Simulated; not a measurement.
# Be4Au, a composed functional: a self-consistent calculation at fixed positions

Program: an electronic-structure code (development build), plane waves with its own PAW datasets. The cell is a crystal's, with a point defect. It was generated, and needn't be a real material.

## Input

Lengths are in Å, energies in eV and positions fractional. Keys for the starting density, mixing and convergence are left out.

```yaml
crystal:
  lattice:
    - [0.027566, 3.167726, 3.165203]
    - [2.953516, 0.113625, 3.079144]
    - [3.076426, 3.204577, -0.009285]
  atoms:
    - { symbol: Be, position: [0.651051, 0.604998, 0.611444] }
    - { symbol: Be, position: [0.120802, 0.665249, 0.611259] }
    - { symbol: Be, position: [0.654479, 0.086914, 0.661798] }
    - { symbol: Au, position: [0.0614, 0.991388, 0.980352] }
    - { symbol: Be, position: [0.264329, 0.250569, 0.251893] }
kpoints:
  mp_grid: { grid: [5, 5, 5], shift: [0.0, 0.0, 0.5] }
magnetization:
  spin_polarized: false
scf:
  occupations: { method: fermi_dirac }
  lower_state_search: "off"
hamiltonian:
  pseudopotentials: { kind: paw }
  xc: { exchange: r2scan, correlation: pbe }
basis:
  ecutwfc: 500
```

## Result

- Free energy: -13533.7992 eV per cell, -2706.7598 eV per atom (its zero depends on the PAW datasets)
- Energy extrapolated to zero smearing: -13533.7766 eV per cell
- Valence electrons: 27
- k-points at the start of the run: 63
- Spin: not polarised

Electrons near each atom are the smooth valence density's integral over a sphere (radii in Å: Be 1.31, Au 1.40). The spheres may overlap, only waves up to 11 Å⁻¹ are summed, and the values aren't ionic charges.

| Atom | Electrons |
|---|---|
| Be 1 | 2.09 |
| Be 2 | 2.16 |
| Be 3 | 2.18 |
| Au 4 | 18.01 |
| Be 5 | 1.67 |

Long-wave Fourier components of the smooth valence density, as its integral over the cell times exp(-iG·r), in electrons:

| h k l | d, Å | Re | Im |
|---|---|---|---|
| 0 0 1 | 3.628 | 11.6 | 2.78 |
| 1 1 1 | 3.609 | 12.3 | -2.41 |
| 1 0 0 | 3.566 | 11.9 | -4.93 |
| 0 1 0 | 3.436 | 12.6 | 0.82 |
| 1 0 1 | 3.126 | 10.7 | -3.69 |
| 1 1 0 | 3.125 | 11.0 | -3.29 |
| 0 1 1 | 2.997 | 11.0 | 1.55 |
| 2 1 1 | 2.239 | 6.97 | -4.75 |
| 1 1 2 | 2.219 | 8.45 | -0.80 |
| 1 0 -1 | 2.199 | 7.29 | -4.00 |
| 0 1 -1 | 2.182 | 8.20 | -0.67 |
| 1 2 1 | 2.129 | 7.73 | -1.24 |
| 1 -1 0 | 2.112 | 7.01 | -3.31 |
| 2 1 2 | 1.912 | 5.74 | -2.84 |

This state isn't known to be the ground state.
